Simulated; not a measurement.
# F2S2Er2, PBE: a self-consistent calculation at fixed positions

Program: an electronic-structure code (development build), plane waves with its own PAW datasets. The cell matches entry 1532174 of the Crystallography Open Database, at 0.989 times its volume per atom.

## Input

Lengths are in Å, energies in eV and positions fractional. Keys for the starting density, mixing and convergence are left out.

```yaml
crystal:
  lattice:
    - [3.732443, 0.0, 0.0]
    - [0.0, 3.732443, 0.0]
    - [0.0, 0.0, 6.788561]
  atoms:
    - { symbol: F, position: [0.75, 0.25, 0.0] }
    - { symbol: F, position: [0.25, 0.75, 0.0] }
    - { symbol: S, position: [0.25, 0.25, 0.6449] }
    - { symbol: S, position: [0.75, 0.75, 0.3551] }
    - { symbol: Er, position: [0.25, 0.25, 0.22864] }
    - { symbol: Er, position: [0.75, 0.75, 0.77136] }
kpoints:
  mp_grid: { grid: [5, 5, 3], shift: [0.5, 0.5, 0.0] }
magnetization:
  spin_polarized: false
scf:
  occupations: { method: fermi_dirac }
  lower_state_search: "off"
hamiltonian:
  pseudopotentials: { kind: paw }
  xc: pbe
basis:
  ecutwfc: 420
```

## Result

- Free energy: -27603.3112 eV per cell, -4600.5519 eV per atom (its zero depends on the PAW datasets)
- Energy extrapolated to zero smearing: -27602.7423 eV per cell
- Valence electrons: 70
- k-points at the start of the run: 12
- Spin: not polarised

Electrons near each atom are the smooth valence density's integral over a sphere (radii in Å: F 0.96, S 1.32, Er 1.40). The spheres may overlap, only waves up to 11 Å⁻¹ are summed, and the values aren't ionic charges.

| Atom | Electrons |
|---|---|
| F 1 | 6.73 |
| F 2 | 6.73 |
| S 3 | 5.39 |
| S 4 | 5.39 |
| Er 5 | 19.94 |
| Er 6 | 19.94 |

Long-wave Fourier components of the smooth valence density, as its integral over the cell times exp(-iG·r), in electrons:

| h k l | d, Å | Re | Im |
|---|---|---|---|
| 0 0 1 | 6.789 | 12.3 | 0.00 |
| 0 0 2 | 3.394 | -20.1 | 0.00 |
| 0 1 1 | 3.271 | -25.4 | 0.00 |
| 0 1 -1 | 3.271 | 25.4 | 0.00 |
| 1 0 1 | 3.271 | -25.4 | 0.00 |
| 1 0 -1 | 3.271 | 25.4 | 0.00 |
| 1 1 0 | 2.639 | -20.4 | 0.00 |
| 1 -1 0 | 2.639 | 20.4 | 0.00 |
| 0 1 2 | 2.511 | -10.3 | 0.00 |
| 0 1 -2 | 2.511 | 10.3 | 0.00 |
| 1 0 2 | 2.511 | -10.3 | 0.00 |
| 1 0 -2 | 2.511 | 10.3 | 0.00 |
| 1 1 1 | 2.460 | 8.45 | 0.00 |
| 1 1 -1 | 2.460 | 8.45 | 0.00 |

This state isn't known to be the ground state.
